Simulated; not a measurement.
# Mo4Se8Ga, r2SCAN: a self-consistent calculation at fixed positions

Program: an electronic-structure code (development build), plane waves with its own PAW datasets. The cell matches entry 1008243 of the Crystallography Open Database, at 0.988 times its volume per atom.

## Input

Lengths are in Å, energies in eV and positions fractional. Keys for the starting density, mixing and convergence are left out.

```yaml
crystal:
  lattice:
    - [0.0, 5.0592159, 5.0592159]
    - [5.0592159, 0.0, 5.0592159]
    - [5.0592159, 5.0592159, 0.0]
  atoms:
    - { symbol: Mo, position: [0.3995, 0.3995, 0.3995] }
    - { symbol: Mo, position: [0.8015, 0.3995, 0.3995] }
    - { symbol: Mo, position: [0.3995, 0.3995, 0.8015] }
    - { symbol: Mo, position: [0.3995, 0.8015, 0.3995] }
    - { symbol: Se, position: [0.6361, 0.6361, 0.6361] }
    - { symbol: Se, position: [0.0917, 0.6361, 0.6361] }
    - { symbol: Se, position: [0.6361, 0.6361, 0.0917] }
    - { symbol: Se, position: [0.6361, 0.0917, 0.6361] }
    - { symbol: Se, position: [0.1365, 0.1365, 0.1365] }
    - { symbol: Se, position: [0.5905, 0.1365, 0.1365] }
    - { symbol: Se, position: [0.1365, 0.1365, 0.5905] }
    - { symbol: Se, position: [0.1365, 0.5905, 0.1365] }
    - { symbol: Ga, position: [0.0, 0.0, 0.0] }
kpoints:
  mp_grid: { grid: [3, 3, 3], shift: [0.0, 0.0, 0.0] }
magnetization:
  spin_polarized: false
scf:
  occupations: { method: methfessel_paxton, width: 0.0427 }
  lower_state_search: "off"
hamiltonian:
  pseudopotentials: { kind: paw }
  xc: r2scan
basis:
  ecutwfc: 500
```

## Result

- Free energy: -67494.5177 eV per cell, -5191.8860 eV per atom (its zero depends on the PAW datasets)
- Energy extrapolated to zero smearing: -67494.5153 eV per cell
- Valence electrons: 197
- k-points at the start of the run: 4
- Spin: not polarised

Electrons near each atom are the smooth valence density's integral over a sphere (radii in Å: Mo 1.40, Se 1.40, Ga 1.40). The spheres may overlap, only waves up to 11 Å⁻¹ are summed, and the values aren't ionic charges.

| Atom | Electrons |
|---|---|
| Mo 1 | 12.87 |
| Mo 2 | 12.87 |
| Mo 3 | 12.87 |
| Mo 4 | 12.87 |
| Se 5 | 15.34 |
| Se 6 | 15.34 |
| Se 7 | 15.34 |
| Se 8 | 15.34 |
| Se 9 | 15.21 |
| Se 10 | 15.21 |
| Se 11 | 15.21 |
| Se 12 | 15.21 |
| Ga 13 | 12.24 |

Long-wave Fourier components of the smooth valence density, as its integral over the cell times exp(-iG·r), in electrons:

| h k l | d, Å | Re | Im |
|---|---|---|---|
| 0 0 1 | 5.842 | -13.4 | -9.78 |
| 0 1 0 | 5.842 | -13.4 | -9.78 |
| 1 0 0 | 5.842 | -13.4 | -9.78 |
| 1 1 1 | 5.842 | -13.4 | 9.78 |
| 0 1 1 | 5.059 | 9.14 | 0.00 |
| 1 0 1 | 5.059 | 9.14 | 0.00 |
| 1 1 0 | 5.059 | 9.14 | 0.00 |
| 0 1 -1 | 3.577 | 15.1 | 0.00 |
| 1 0 -1 | 3.577 | 15.1 | 0.00 |
| 1 1 2 | 3.577 | 15.1 | 0.00 |
| 1 -1 0 | 3.577 | 15.1 | 0.00 |
| 1 2 1 | 3.577 | 15.1 | 0.00 |
| 2 1 1 | 3.577 | 15.1 | 0.00 |
| 0 1 2 | 3.051 | 15.5 | -10.3 |

This state isn't known to be the ground state.
